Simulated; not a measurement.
# Eu2As2Ag2, a composed functional: a self-consistent calculation at fixed positions

Program: an electronic-structure code (development build), plane waves with its own PAW datasets. The cell is strained, with displaced atoms. It was generated, and needn't be a real material.

## Input

Lengths are in Å, energies in eV and positions fractional. Keys for the starting density, mixing and convergence are left out.

```yaml
crystal:
  lattice:
    - [2.302368, 3.786319, 0.03898]
    - [-2.155679, 3.701627, 0.08005]
    - [-0.073729, 0.123368, 7.933248]
  atoms:
    - { symbol: Eu, position: [0.967033, 0.018921, 0.005159] }
    - { symbol: Eu, position: [0.015633, 0.994515, 0.499919] }
    - { symbol: As, position: [0.322245, 0.352744, 0.255066] }
    - { symbol: As, position: [0.661419, 0.678461, 0.743113] }
    - { symbol: Ag, position: [0.347841, 0.318548, 0.741686] }
    - { symbol: Ag, position: [0.676216, 0.640487, 0.243404] }
kpoints:
  mp_grid: { grid: [5, 5, 3], shift: [0.0, 0.0, 0.5] }
magnetization:
  spin_polarized: false
scf:
  occupations: { method: fermi_dirac, width: 0.0945 }
  lower_state_search: "off"
hamiltonian:
  pseudopotentials: { kind: paw }
  xc: { exchange: { rpbe: 0.63, pbe: 0.37 }, correlation: lda }
basis:
  ecutwfc: 420
```

## Result

- Free energy: -42773.3350 eV per cell, -7128.8892 eV per atom (its zero depends on the PAW datasets)
- Energy extrapolated to zero smearing: -42773.0033 eV per cell
- Valence electrons: 102
- k-points at the start of the run: 38
- Spin: not polarised

Electrons near each atom are the smooth valence density's integral over a sphere (radii in Å: Eu 1.40, As 1.40, Ag 1.40). The spheres may overlap, only waves up to 11 Å⁻¹ are summed, and the values aren't ionic charges.

| Atom | Electrons |
|---|---|
| Eu 1 | 14.80 |
| Eu 2 | 14.82 |
| As 3 | 14.34 |
| As 4 | 14.33 |
| Ag 5 | 18.34 |
| Ag 6 | 18.35 |

Long-wave Fourier components of the smooth valence density, as its integral over the cell times exp(-iG·r), in electrons:

| h k l | d, Å | Re | Im |
|---|---|---|---|
| 0 0 1 | 7.929 | -1.26 | -0.52 |
| 0 0 2 | 3.965 | -29.4 | -3.83 |
| 1 0 0 | 3.895 | -3.26 | 1.83 |
| 0 1 0 | 3.764 | -4.35 | -1.78 |
| 1 1 0 | 3.740 | -1.72 | 0.12 |
| 1 0 -1 | 3.497 | -4.10 | 7.54 |
| 1 0 1 | 3.495 | 4.86 | 1.21 |
| 0 1 1 | 3.444 | 4.71 | 3.79 |
| 1 1 1 | 3.425 | -4.86 | -1.97 |
| 0 1 -1 | 3.358 | -4.10 | -5.13 |
| 1 1 -1 | 3.342 | 5.82 | 3.08 |
| 1 0 -2 | 2.779 | 37.9 | -0.25 |
| 1 0 2 | 2.778 | 40.4 | 1.28 |
| 0 1 2 | 2.775 | 41.1 | 0.45 |

This state isn't known to be the ground state.
